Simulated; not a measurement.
# Yb2S2, r2SCAN: a self-consistent calculation at fixed positions

Program: an electronic-structure code (development build), plane waves with its own PAW datasets. The cell is a known structure type with other elements put in, at an estimated volume. It was generated, and needn't be a real material.

## Input

Lengths are in Å, energies in eV and positions fractional. Keys for the starting density, mixing and convergence are left out.

```yaml
crystal:
  lattice:
    - [3.741388, 0.0, 0.0]
    - [0.0, 3.741388, 0.0]
    - [0.0, 0.0, 6.650185]
  atoms:
    - { symbol: Yb, position: [0.0, 0.5, 0.19] }
    - { symbol: Yb, position: [0.5, 0.0, 0.81] }
    - { symbol: S, position: [0.0, 0.5, 0.69] }
    - { symbol: S, position: [0.5, 0.0, 0.31] }
kpoints:
  mp_grid: { grid: [5, 5, 3], shift: [0.5, 0.5, 0.5] }
magnetization:
  spin_polarized: false
scf:
  occupations: { method: gaussian, width: 0.0367 }
  lower_state_search: standard
hamiltonian:
  pseudopotentials: { kind: paw }
  xc: r2scan
basis:
  ecutwfc: 500
```

## Result

- Free energy: -29431.0871 eV per cell, -7357.7718 eV per atom (its zero depends on the PAW datasets)
- Energy extrapolated to zero smearing: -29431.0871 eV per cell
- Valence electrons: 60
- k-points at the start of the run: 12
- Spin: not polarised

Electrons near each atom are the smooth valence density's integral over a sphere (radii in Å: Yb 1.40, S 1.32). The spheres may overlap, only waves up to 11 Å⁻¹ are summed, and the values aren't ionic charges.

| Atom | Electrons |
|---|---|
| Yb 1 | 22.09 |
| Yb 2 | 22.09 |
| S 3 | 5.39 |
| S 4 | 5.39 |

Long-wave Fourier components of the smooth valence density, as its integral over the cell times exp(-iG·r), in electrons:

| h k l | d, Å | Re | Im |
|---|---|---|---|
| 0 0 1 | 6.650 | 12.2 | 0.00 |
| 0 0 2 | 3.325 | -30.3 | 0.00 |
| 0 1 1 | 3.261 | 0.00 | 26.3 |
| 0 1 -1 | 3.261 | 0.00 | -26.3 |
| 1 0 1 | 3.261 | 0.00 | -26.3 |
| 1 0 -1 | 3.261 | 0.00 | 26.3 |
| 1 1 0 | 2.646 | -34.5 | 0.00 |
| 1 -1 0 | 2.646 | -34.5 | 0.00 |
| 0 1 2 | 2.485 | 0.00 | 22.4 |
| 0 1 -2 | 2.485 | 0.00 | -22.4 |
| 1 0 2 | 2.485 | 0.00 | -22.4 |
| 1 0 -2 | 2.485 | 0.00 | 22.4 |
| 1 1 1 | 2.458 | -9.53 | 0.00 |
| 1 1 -1 | 2.458 | -9.53 | 0.00 |

This state isn't known to be the ground state.
